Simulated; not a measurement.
# Sb2Na2Ti2O, PBE +U: a self-consistent calculation at fixed positions

Program: an electronic-structure code (development build), plane waves with its own PAW datasets. The cell matches entry 1521710 of the Crystallography Open Database, at 1.010 times its volume per atom.

## Input

Lengths are in Å, energies in eV and positions fractional. Keys for the starting density, mixing and convergence are left out.

```yaml
crystal:
  lattice:
    - [-2.08308462, 2.08308462, 8.30601554]
    - [2.08308462, -2.08308462, 8.30601554]
    - [2.08308462, 2.08308462, -8.30601554]
  atoms:
    - { symbol: Sb, position: [0.12149, 0.12149, 0.0] }
    - { symbol: Sb, position: [0.87851, 0.87851, 0.0] }
    - { symbol: Na, position: [0.3188, 0.3188, 0.0] }
    - { symbol: Na, position: [0.6812, 0.6812, 0.0] }
    - { symbol: Ti, position: [0.5, 0.0, 0.5], spin: 1.0 }
    - { symbol: Ti, position: [0.0, 0.5, 0.5], spin: 1.0 }
    - { symbol: O, position: [0.5, 0.5, 0.0] }
kpoints:
  mp_grid: { grid: [5, 5, 6], shift: [0.5, 0.5, 0.0] }
magnetization:
  spin_polarized: true
scf:
  occupations: { method: gaussian, width: 0.2315 }
hamiltonian:
  pseudopotentials: { kind: paw }
  xc: pbe
  hubbard:
    projectors: all-electron-ortho-atomic
    sites: [{ species: Ti, l: d, u_eff: 1.17 }]
basis:
  ecutwfc: 420
```

## Result

- Free energy: -21511.5680 eV per cell, -3073.0811 eV per atom (its zero depends on the PAW datasets)
- Energy extrapolated to zero smearing: -21511.5403 eV per cell
- Valence electrons: 78
- k-points at the start of the run: 48
- Spin: collinear
- Total spin moment of the cell: about 1.6 μB

Electrons near each atom are the smooth valence density's integral over a sphere (radii in Å: Sb 1.40, Na 1.40, Ti 1.40, O 0.95). The spheres may overlap, only waves up to 11 Å⁻¹ are summed, and the values aren't ionic charges. The spin moments are the program's own, from other spheres that don't overlap.

| Atom | Electrons | Spin moment, μB |
|---|---|---|
| Sb 1 | 13.28 | -0.04 |
| Sb 2 | 13.28 | -0.04 |
| Na 3 | 8.30 | 0.00 |
| Na 4 | 8.30 | 0.00 |
| Ti 5 | 11.00 | 0.53 |
| Ti 6 | 11.00 | 0.53 |
| O 7 | 5.72 | -0.02 |

Long-wave Fourier components of the smooth valence density, as its integral over the cell times exp(-iG·r), in electrons:

| h k l | d, Å | Re | Im |
|---|---|---|---|
| 1 1 -1 | 8.306 | 18.1 | 0.00 |
| 2 2 -2 | 4.153 | -1.64 | 0.00 |
| 0 1 0 | 4.041 | 4.69 | 0.00 |
| 0 1 -1 | 4.041 | 4.69 | 0.00 |
| 1 0 0 | 4.041 | 4.69 | 0.00 |
| 1 0 -1 | 4.041 | 4.69 | 0.00 |
| 1 2 -2 | 3.329 | -4.11 | 0.00 |
| 1 2 -1 | 3.329 | -4.11 | 0.00 |
| 2 1 -1 | 3.329 | -4.11 | 0.00 |
| 2 1 -2 | 3.329 | -4.11 | 0.00 |
| 0 0 1 | 2.946 | 20.8 | 0.00 |
| 1 -1 0 | 2.946 | 20.8 | 0.00 |
| 0 2 -1 | 2.776 | -17.0 | 0.00 |
| 1 1 0 | 2.776 | -17.0 | 0.00 |

This state isn't known to be the ground state.
